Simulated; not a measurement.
# S6O2N4Se, PBEsol: a self-consistent calculation at fixed positions

Program: an electronic-structure code (development build), plane waves with its own PAW datasets. The cell is a crystal's, with a point defect. It was generated, and needn't be a real material.

## Input

Lengths are in Å, energies in eV and positions fractional. Keys for the starting density, mixing and convergence are left out.

```yaml
crystal:
  lattice:
    - [3.924788, 5.008925, 0.055208]
    - [4.035658, -5.100421, -0.091815]
    - [3.251094, -0.138019, -6.617408]
  atoms:
    - { symbol: S, position: [0.420405, 0.271537, 0.808313] }
    - { symbol: S, position: [0.254472, 0.440571, 0.2653] }
    - { symbol: O, position: [0.205676, 0.171349, 0.983982] }
    - { symbol: O, position: [0.162101, 0.201772, 0.491412] }
    - { symbol: S, position: [0.472073, 0.997889, 0.646341] }
    - { symbol: S, position: [0.941088, 0.456597, 0.17223] }
    - { symbol: "N", position: [0.599536, 0.870405, 0.785019] }
    - { symbol: "N", position: [0.815519, 0.581788, 0.31962] }
    - { symbol: S, position: [0.751559, 0.005591, 0.905082] }
    - { symbol: S, position: [0.987363, 0.717881, 0.410331] }
    - { symbol: "N", position: [0.690551, 0.226126, 0.8533] }
    - { symbol: "N", position: [0.271205, 0.716028, 0.349] }
    - { symbol: Se, position: [0.080131, 0.376238, 0.717844] }
kpoints:
  mp_grid: { grid: [3, 3, 3], shift: [0.5, 0.5, 0.5] }
magnetization:
  spin_polarized: false
scf:
  occupations: { method: cold, width: 0.0457 }
  lower_state_search: "off"
hamiltonian:
  pseudopotentials: { kind: paw }
  xc: pbesol
basis:
  ecutwfc: 420
```

## Result

- Free energy: -13356.1666 eV per cell, -1027.3974 eV per atom (its zero depends on the PAW datasets)
- Energy extrapolated to zero smearing: -13356.1690 eV per cell
- Valence electrons: 84
- k-points at the start of the run: 14
- Spin: not polarised

Electrons near each atom are the smooth valence density's integral over a sphere (radii in Å: S 1.32, O 0.95, N 1.02, Se 1.40). The spheres may overlap, only waves up to 11 Å⁻¹ are summed, and the values aren't ionic charges.

| Atom | Electrons |
|---|---|
| S 1 | 6.50 |
| S 2 | 5.40 |
| O 3 | 5.83 |
| O 4 | 5.49 |
| S 5 | 5.64 |
| S 6 | 5.50 |
| N 7 | 5.03 |
| N 8 | 5.01 |
| S 9 | 6.33 |
| S 10 | 5.91 |
| N 11 | 5.11 |
| N 12 | 4.62 |
| Se 13 | 14.79 |

Long-wave Fourier components of the smooth valence density, as its integral over the cell times exp(-iG·r), in electrons:

| h k l | d, Å | Re | Im |
|---|---|---|---|
| 0 0 1 | 6.600 | -3.28 | 14.2 |
| 0 1 0 | 5.844 | -7.84 | -17.7 |
| 1 0 0 | 5.806 | 12.9 | -11.3 |
| 0 1 1 | 5.552 | 25.5 | 3.33 |
| 1 0 1 | 5.375 | -7.88 | 1.84 |
| 1 -1 0 | 5.052 | -6.83 | 13.1 |
| 1 -1 -1 | 4.070 | 16.7 | 4.47 |
| 1 1 1 | 3.957 | 3.18 | -9.81 |
| 1 -1 1 | 3.955 | -13.3 | -1.86 |
| 1 0 -1 | 3.763 | -4.55 | 11.6 |
| 0 1 -1 | 3.726 | -11.1 | -15.3 |
| 1 1 0 | 3.564 | -26.0 | -1.65 |
| 0 1 2 | 3.503 | 10.6 | 3.48 |
| 1 0 2 | 3.421 | -6.23 | -6.24 |

This state isn't known to be the ground state.
